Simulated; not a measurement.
# Bi4Co4O12, PBE +U: a self-consistent calculation at fixed positions

Program: an electronic-structure code (development build), plane waves with its own PAW datasets. The cell is a known structure type with other elements put in, at an estimated volume. It was generated, and needn't be a real material.

## Input

Lengths are in Å, energies in eV and positions fractional. Keys for the starting density, mixing and convergence are left out.

```yaml
crystal:
  lattice:
    - [2.7770069, 4.80991628, 0.0]
    - [-5.55401379, 9.61983255, 0.0]
    - [-2.7770069, 1.6033021, 4.60674812]
  atoms:
    - { symbol: Bi, position: [0.0, 0.0, 0.0] }
    - { symbol: Bi, position: [0.0, 0.5, 0.0] }
    - { symbol: Bi, position: [0.5, 0.0, 0.5] }
    - { symbol: Bi, position: [0.5, 0.5, 0.5] }
    - { symbol: Co, position: [0.22084, 0.27916, 0.66252], spin: 3.0 }
    - { symbol: Co, position: [0.22084, 0.77916, 0.66252], spin: 3.0 }
    - { symbol: Co, position: [0.72084, 0.27916, 0.16252], spin: 3.0 }
    - { symbol: Co, position: [0.72084, 0.77916, 0.16252], spin: 3.0 }
    - { symbol: O, position: [0.40019, 0.33226, 0.85837] }
    - { symbol: O, position: [0.40019, 0.83226, 0.85837] }
    - { symbol: O, position: [0.93529, 0.27091, 0.85837] }
    - { symbol: O, position: [0.93529, 0.77091, 0.85837] }
    - { symbol: O, position: [0.52289, 0.03846, 0.85837] }
    - { symbol: O, position: [0.52289, 0.53846, 0.85837] }
    - { symbol: O, position: [0.43529, 0.33226, 0.35837] }
    - { symbol: O, position: [0.43529, 0.83226, 0.35837] }
    - { symbol: O, position: [0.02289, 0.27091, 0.35837] }
    - { symbol: O, position: [0.02289, 0.77091, 0.35837] }
    - { symbol: O, position: [0.90019, 0.03846, 0.35837] }
    - { symbol: O, position: [0.90019, 0.53846, 0.35837] }
kpoints:
  mp_grid: { grid: [4, 3, 4], shift: [0.0, 0.0, 0.0] }
magnetization:
  spin_polarized: true
scf:
  occupations: { method: fermi_dirac }
  lower_state_search: full
hamiltonian:
  pseudopotentials: { kind: paw }
  xc: pbe
  hubbard:
    projectors: all-electron-ortho-atomic
    sites: [{ species: Co, l: d, u_eff: 1.06 }]
basis:
  ecutwfc: 420
```

## Result

- Free energy: -76887.5048 eV per cell, -3844.3752 eV per atom (its zero depends on the PAW datasets)
- Energy extrapolated to zero smearing: -76887.4480 eV per cell
- Valence electrons: 200
- k-points at the start of the run: 26 (the crystal's symmetry wasn't imposed)
- Spin: collinear
- Total spin moment of the cell: about 0.0 μB

Electrons near each atom are the smooth valence density's integral over a sphere (radii in Å: Bi 1.40, Co 1.39, O 0.95). The spheres may overlap, only waves up to 11 Å⁻¹ are summed, and the values aren't ionic charges. The spin moments are the program's own, from other spheres that don't overlap.

| Atom | Electrons | Spin moment, μB |
|---|---|---|
| Bi 1 | 12.65 | 0.00 |
| Bi 2 | 12.65 | 0.00 |
| Bi 3 | 12.65 | 0.00 |
| Bi 4 | 12.65 | 0.00 |
| Co 5 | 17.04 | -0.02 |
| Co 6 | 17.04 | 0.08 |
| Co 7 | 17.04 | -0.02 |
| Co 8 | 17.04 | 0.08 |
| O 9 | 5.63 | 0.01 |
| O 10 | 5.63 | -0.02 |
| O 11 | 5.63 | 0.01 |
| O 12 | 5.63 | -0.02 |
| O 13 | 5.63 | -0.02 |
| O 14 | 5.63 | 0.00 |
| O 15 | 5.63 | 0.01 |
| O 16 | 5.63 | -0.02 |
| O 17 | 5.63 | 0.01 |
| O 18 | 5.63 | -0.02 |
| O 19 | 5.63 | -0.02 |
| O 20 | 5.63 | 0.00 |

Long-wave Fourier components of the smooth valence density, as the integral over the cell of the density times exp(-iG·r), in electrons:

| h k l | d, Å | Re | Im |
|---|---|---|---|
| 1 0 -1 | 3.948 | -24.5 | 33.2 |
| 0 2 0 | 3.948 | -24.5 | 33.2 |
| 1 2 1 | 3.948 | -24.5 | -33.2 |
| 1 2 -1 | 2.806 | 56.1 | -20.2 |
| 0 2 2 | 2.806 | 56.1 | 20.2 |
| 1 0 1 | 2.806 | 56.1 | 20.2 |
| 1 -2 -1 | 2.777 | 57.8 | 0.00 |
| 2 2 0 | 2.777 | 57.8 | 0.00 |
| 1 4 1 | 2.777 | 57.8 | 0.00 |
| 2 2 -1 | 2.378 | -16.6 | -13.4 |
| 1 4 0 | 2.378 | 16.6 | 13.4 |
| 1 -2 -2 | 2.378 | 16.6 | 13.4 |
| 1 -2 0 | 2.378 | -16.6 | 13.4 |
| 2 2 1 | 2.378 | 16.6 | -13.4 |

This state isn't known to be the ground state.
